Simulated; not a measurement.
# Al2Br2Ti2, LC-ωPBE: a self-consistent calculation at fixed positions

Program: an electronic-structure code (development build), plane waves with its own PAW datasets. The cell is a known structure type with other elements put in, at an estimated volume. It was generated, and needn't be a real material.

## Input

Lengths are in Å, energies in eV and positions fractional. Keys for the starting density, mixing and convergence are left out.

```yaml
crystal:
  lattice:
    - [3.959448, 0.0, 0.0]
    - [0.0, 3.94851, 0.0]
    - [0.0, 0.0, 8.389217]
  atoms:
    - { symbol: Al, position: [0.0, 0.5, 0.07] }
    - { symbol: Al, position: [0.5, 0.0, 0.93] }
    - { symbol: Br, position: [0.0, 0.0, 0.94] }
    - { symbol: Br, position: [0.5, 0.5, 0.06] }
    - { symbol: Ti, position: [0.0, 0.0, 0.3] }
    - { symbol: Ti, position: [0.5, 0.5, 0.7] }
kpoints:
  mp_grid: { grid: [3, 3, 2], shift: [0, 0, 0] }
magnetization:
  spin_polarized: false
scf:
  occupations: { method: fermi_dirac, width: 0.0393 }
hamiltonian:
  pseudopotentials: { kind: paw }
  xc: lc_wpbe
basis:
  ecutwfc: 420
```

## Result

The hybrid ran on the mesh above. Its free energy and density were then corrected to a 5×5×2 mesh, by adding the change that a PBE run showed between the two meshes.

- Free energy: -11623.3085 eV per cell, -1937.2181 eV per atom (its zero depends on the PAW datasets)
- Valence electrons: 44
- k-points at the start of the run: 8
- Spin: not polarised

Electrons near each atom are the smooth valence density's integral over a sphere (radii in Å: Al 1.40, Br 1.40, Ti 1.40). The spheres may overlap, only waves up to 11 Å⁻¹ are summed, and the values aren't ionic charges.

| Atom | Electrons |
|---|---|
| Al 1 | 4.01 |
| Al 2 | 4.01 |
| Br 3 | 7.02 |
| Br 4 | 7.02 |
| Ti 5 | 10.45 |
| Ti 6 | 10.45 |

Long-wave Fourier components of the smooth valence density, as its integral over the cell times exp(-iG·r), in electrons:

| h k l | d, Å | Re | Im |
|---|---|---|---|
| 0 0 1 | 8.389 | 9.01 | 0.00 |
| 0 0 2 | 4.195 | -6.93 | 0.00 |
| 1 0 1 | 3.581 | 0.00 | -13.8 |
| 1 0 -1 | 3.581 | 0.00 | 13.8 |
| 0 1 1 | 3.573 | 0.00 | -11.9 |
| 0 1 -1 | 3.573 | 0.00 | 11.9 |
| 1 0 2 | 2.879 | 0.00 | 10.7 |
| 1 0 -2 | 2.879 | 0.00 | -10.7 |
| 0 1 2 | 2.875 | 0.00 | 12.2 |
| 0 1 -2 | 2.875 | 0.00 | -12.2 |
| 0 0 3 | 2.796 | 13.3 | 0.00 |
| 1 1 0 | 2.796 | 17.3 | 0.00 |
| 1 -1 0 | 2.796 | 17.3 | 0.00 |
| 1 1 1 | 2.652 | -0.41 | 0.00 |

This state isn't known to be the ground state.
